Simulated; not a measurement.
# Li4Sn2Ge2Se8, PBE: a self-consistent calculation at fixed positions

Program: an electronic-structure code (development build), plane waves with its own PAW datasets. The cell is a known structure type with other elements put in, at an estimated volume. It was generated, and needn't be a real material.

## Input

Lengths are in Å, energies in eV and positions fractional. Keys for the starting density, mixing and convergence are left out.

```yaml
crystal:
  lattice:
    - [6.71771, 0.0, 0.0]
    - [0.0, 7.032909, 0.0]
    - [-0.00929, 0.0, 8.451815]
  atoms:
    - { symbol: Li, position: [0.05, 0.84, 0.89] }
    - { symbol: Li, position: [0.55, 0.16, 0.39] }
    - { symbol: Li, position: [0.54, 0.689, 0.114] }
    - { symbol: Li, position: [0.04, 0.311, 0.614] }
    - { symbol: Sn, position: [0.5253, 0.67983, 0.64247] }
    - { symbol: Sn, position: [0.0253, 0.32017, 0.14247] }
    - { symbol: Ge, position: [0.02507, 0.82275, 0.38942] }
    - { symbol: Ge, position: [0.52507, 0.17725, 0.88942] }
    - { symbol: Se, position: [0.64052, 0.34149, 0.65309] }
    - { symbol: Se, position: [0.14052, 0.65851, 0.15309] }
    - { symbol: Se, position: [0.64566, 0.85216, 0.88273] }
    - { symbol: Se, position: [0.14566, 0.14784, 0.38273] }
    - { symbol: Se, position: [0.66495, 0.81335, 0.39573] }
    - { symbol: Se, position: [0.16495, 0.18665, 0.89573] }
    - { symbol: Se, position: [0.15131, 0.6802, 0.62928] }
    - { symbol: Se, position: [0.65131, 0.3198, 0.12928] }
kpoints:
  mp_grid: { grid: [3, 3, 2], shift: [0.0, 0.5, 0.0] }
magnetization:
  spin_polarized: false
scf:
  occupations: { method: fermi_dirac }
  lower_state_search: "off"
hamiltonian:
  pseudopotentials: { kind: paw }
  xc: pbe
total_charge: 1
basis:
  ecutwfc: 420
```

## Result

- Free energy: -65224.3796 eV per cell, -4076.5237 eV per atom (its zero depends on the PAW datasets)
- Energy extrapolated to zero smearing: -65224.2497 eV per cell
- Valence electrons: 195
- k-points at the start of the run: 8
- Spin: not polarised

Electrons near each atom are the smooth valence density's integral over a sphere (radii in Å: Li 1.40, Sn 1.40, Ge 1.40, Se 1.40). The spheres may overlap, only waves up to 11 Å⁻¹ are summed, and the values aren't ionic charges.

| Atom | Electrons |
|---|---|
| Li 1 | 2.67 |
| Li 2 | 2.67 |
| Li 3 | 2.67 |
| Li 4 | 2.67 |
| Sn 5 | 12.39 |
| Sn 6 | 12.39 |
| Ge 7 | 13.02 |
| Ge 8 | 13.02 |
| Se 9 | 15.10 |
| Se 10 | 15.10 |
| Se 11 | 15.14 |
| Se 12 | 15.14 |
| Se 13 | 15.12 |
| Se 14 | 15.12 |
| Se 15 | 15.11 |
| Se 16 | 15.11 |

Long-wave Fourier components of the smooth valence density, as its integral over the cell times exp(-iG·r), in electrons:

| h k l | d, Å | Re | Im |
|---|---|---|---|
| 0 1 0 | 7.033 | 2.09 | 0.00 |
| 0 1 1 | 5.406 | -0.27 | -30.9 |
| 0 1 -1 | 5.406 | 0.27 | -30.9 |
| 1 0 -1 | 5.262 | -1.69 | 33.1 |
| 1 0 1 | 5.256 | -11.5 | -31.0 |
| 1 1 0 | 4.858 | -0.83 | 3.67 |
| 1 -1 0 | 4.858 | 0.83 | -3.67 |
| 0 0 2 | 4.226 | -0.14 | 2.87 |
| 1 1 -1 | 4.213 | -13.4 | 3.15 |
| 1 -1 -1 | 4.213 | -13.4 | 3.15 |
| 1 1 1 | 4.210 | -14.0 | 3.71 |
| 1 -1 1 | 4.210 | -14.0 | 3.71 |
| 0 1 2 | 3.622 | 12.6 | 66.8 |
| 0 1 -2 | 3.622 | 12.6 | -66.8 |

This state isn't known to be the ground state.
